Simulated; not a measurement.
# Rb4Mn2Na2O8, PBE: a self-consistent calculation at fixed positions

Program: an electronic-structure code (development build), plane waves with its own PAW datasets. The cell matches entry 2206577 of the Crystallography Open Database, at 0.976 times its volume per atom.

## Input

Lengths are in Å, energies in eV and positions fractional. Keys for the starting density, mixing and convergence are left out.

```yaml
crystal:
  lattice:
    - [5.86049, 0.0, 0.0]
    - [0.0, 5.934195, 0.0]
    - [-0.305504, 0.0, 7.880711]
  atoms:
    - { symbol: Rb, position: [0.29985, 0.25, 0.50484] }
    - { symbol: Rb, position: [0.70015, 0.75, 0.49516] }
    - { symbol: Rb, position: [0.85438, 0.25, 0.82005] }
    - { symbol: Rb, position: [0.14562, 0.75, 0.17995] }
    - { symbol: Mn, position: [0.78706, 0.25, 0.25549] }
    - { symbol: Mn, position: [0.21294, 0.75, 0.74451] }
    - { symbol: Na, position: [0.3668, 0.25, 0.0259] }
    - { symbol: Na, position: [0.6332, 0.75, 0.9741] }
    - { symbol: O, position: [0.7983, 0.25, 0.4681] }
    - { symbol: O, position: [0.2017, 0.75, 0.5319] }
    - { symbol: O, position: [0.0524, 0.25, 0.1793] }
    - { symbol: O, position: [0.9476, 0.75, 0.8207] }
    - { symbol: O, position: [0.6402, 0.0223, 0.1813] }
    - { symbol: O, position: [0.3598, 0.5223, 0.8187] }
    - { symbol: O, position: [0.3598, 0.9777, 0.8187] }
    - { symbol: O, position: [0.6402, 0.4777, 0.1813] }
kpoints:
  mp_grid: { grid: [3, 3, 3], shift: [0.0, 0.0, 0.5] }
magnetization:
  spin_polarized: false
scf:
  occupations: { method: fermi_dirac }
  lower_state_search: "off"
hamiltonian:
  pseudopotentials: { kind: paw }
  xc: pbe
basis:
  ecutwfc: 420
```

## Result

- Free energy: -28386.0394 eV per cell, -1774.1275 eV per atom (its zero depends on the PAW datasets)
- Energy extrapolated to zero smearing: -28385.7892 eV per cell
- Valence electrons: 132
- k-points at the start of the run: 10
- Spin: not polarised

Electrons near each atom are the smooth valence density's integral over a sphere (radii in Å: Rb 1.40, Mn 1.40, Na 1.40, O 0.95). The spheres may overlap, only waves up to 11 Å⁻¹ are summed, and the values aren't ionic charges.

| Atom | Electrons |
|---|---|
| Rb 1 | 7.49 |
| Rb 2 | 7.49 |
| Rb 3 | 7.48 |
| Rb 4 | 7.48 |
| Mn 5 | 17.41 |
| Mn 6 | 17.41 |
| Na 7 | 8.49 |
| Na 8 | 8.49 |
| O 9 | 5.68 |
| O 10 | 5.68 |
| O 11 | 5.69 |
| O 12 | 5.69 |
| O 13 | 5.68 |
| O 14 | 5.68 |
| O 15 | 5.68 |
| O 16 | 5.68 |

Long-wave Fourier components of the smooth valence density, as its integral over the cell times exp(-iG·r), in electrons:

| h k l | d, Å | Re | Im |
|---|---|---|---|
| 0 0 1 | 7.881 | 10.1 | 0.00 |
| 1 0 0 | 5.856 | -0.79 | 0.00 |
| 1 0 -1 | 4.790 | -35.9 | 0.00 |
| 0 1 1 | 4.740 | -30.6 | 0.00 |
| 0 1 -1 | 4.740 | 30.6 | 0.00 |
| 1 0 1 | 4.616 | 20.1 | 0.00 |
| 1 1 0 | 4.168 | 19.2 | 0.00 |
| 1 -1 0 | 4.168 | -19.2 | 0.00 |
| 0 0 2 | 3.940 | -15.8 | 0.00 |
| 1 1 -1 | 3.727 | -2.09 | 0.00 |
| 1 -1 -1 | 3.727 | 2.09 | 0.00 |
| 1 1 1 | 3.643 | -13.5 | 0.00 |
| 1 -1 1 | 3.643 | 13.5 | 0.00 |
| 1 0 -2 | 3.329 | -9.70 | 0.00 |

This state isn't known to be the ground state.
